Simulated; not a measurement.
# ReF6Rb2W, r2SCAN: a self-consistent calculation at fixed positions

Program: an electronic-structure code (development build), plane waves with its own PAW datasets. The cell is a crystal's, with a point defect. It was generated, and needn't be a real material.

## Input

Lengths are in Å, energies in eV and positions fractional. Keys for the starting density, mixing and convergence are left out.

```yaml
crystal:
  lattice:
    - [2.927374, 5.176069, 0.122629]
    - [-3.110361, 5.281716, -0.066464]
    - [0.148864, 0.025528, 5.105645]
  atoms:
    - { symbol: Re, position: [0.999576, 0.990434, 0.9789] }
    - { symbol: F, position: [0.332271, 0.848495, 0.211398] }
    - { symbol: F, position: [0.855209, 0.336635, 0.223138] }
    - { symbol: F, position: [0.839165, 0.864529, 0.228509] }
    - { symbol: F, position: [0.14633, 0.163968, 0.75263] }
    - { symbol: F, position: [0.163641, 0.653458, 0.785784] }
    - { symbol: F, position: [0.664683, 0.175539, 0.797006] }
    - { symbol: Rb, position: [0.32926, 0.339519, 0.303273] }
    - { symbol: Rb, position: [0.698551, 0.647401, 0.700949] }
    - { symbol: W, position: [0.838865, 0.073742, 0.501069] }
kpoints:
  mp_grid: { grid: [4, 4, 4], shift: [0.5, 0.5, 0.0] }
magnetization:
  spin_polarized: false
scf:
  occupations: { method: gaussian, width: 0.0276 }
  lower_state_search: "off"
hamiltonian:
  pseudopotentials: { kind: paw }
  xc: r2scan
basis:
  ecutwfc: 500
```

## Result

- Free energy: -32688.4149 eV per cell, -3268.8415 eV per atom (its zero depends on the PAW datasets)
- Energy extrapolated to zero smearing: -32688.4115 eV per cell
- Valence electrons: 89
- k-points at the start of the run: 32
- Spin: not polarised

Electrons near each atom are the smooth valence density's integral over a sphere (radii in Å: Re 1.40, F 0.96, Rb 1.40, W 1.40). The spheres may overlap, only waves up to 11 Å⁻¹ are summed, and the values aren't ionic charges.

| Atom | Electrons |
|---|---|
| Re 1 | 14.15 |
| F 2 | 6.70 |
| F 3 | 6.73 |
| F 4 | 6.90 |
| F 5 | 6.75 |
| F 6 | 6.75 |
| F 7 | 6.99 |
| Rb 8 | 7.53 |
| Rb 9 | 7.49 |
| W 10 | 13.44 |

Long-wave Fourier components of the smooth valence density, as its integral over the cell times exp(-iG·r), in electrons:

| h k l | d, Å | Re | Im |
|---|---|---|---|
| 0 1 0 | 5.303 | 21.5 | -5.88 |
| 1 1 0 | 5.226 | 21.3 | 6.35 |
| 1 0 0 | 5.143 | 20.6 | 9.28 |
| 0 0 1 | 5.098 | 3.55 | 1.62 |
| 0 1 -1 | 3.765 | 3.34 | 6.09 |
| 1 0 1 | 3.730 | 7.09 | -4.90 |
| 1 1 1 | 3.671 | 4.35 | -1.91 |
| 1 1 -1 | 3.628 | 7.49 | -4.41 |
| 0 1 1 | 3.591 | 5.71 | 4.24 |
| 1 0 -1 | 3.521 | 5.71 | -8.91 |
| 1 2 0 | 3.064 | 14.0 | 1.50 |
| 1 -1 0 | 3.013 | 6.13 | 7.31 |
| 2 1 0 | 2.971 | 5.53 | 6.46 |
| 1 -1 1 | 2.666 | 2.17 | -4.99 |

This state isn't known to be the ground state.
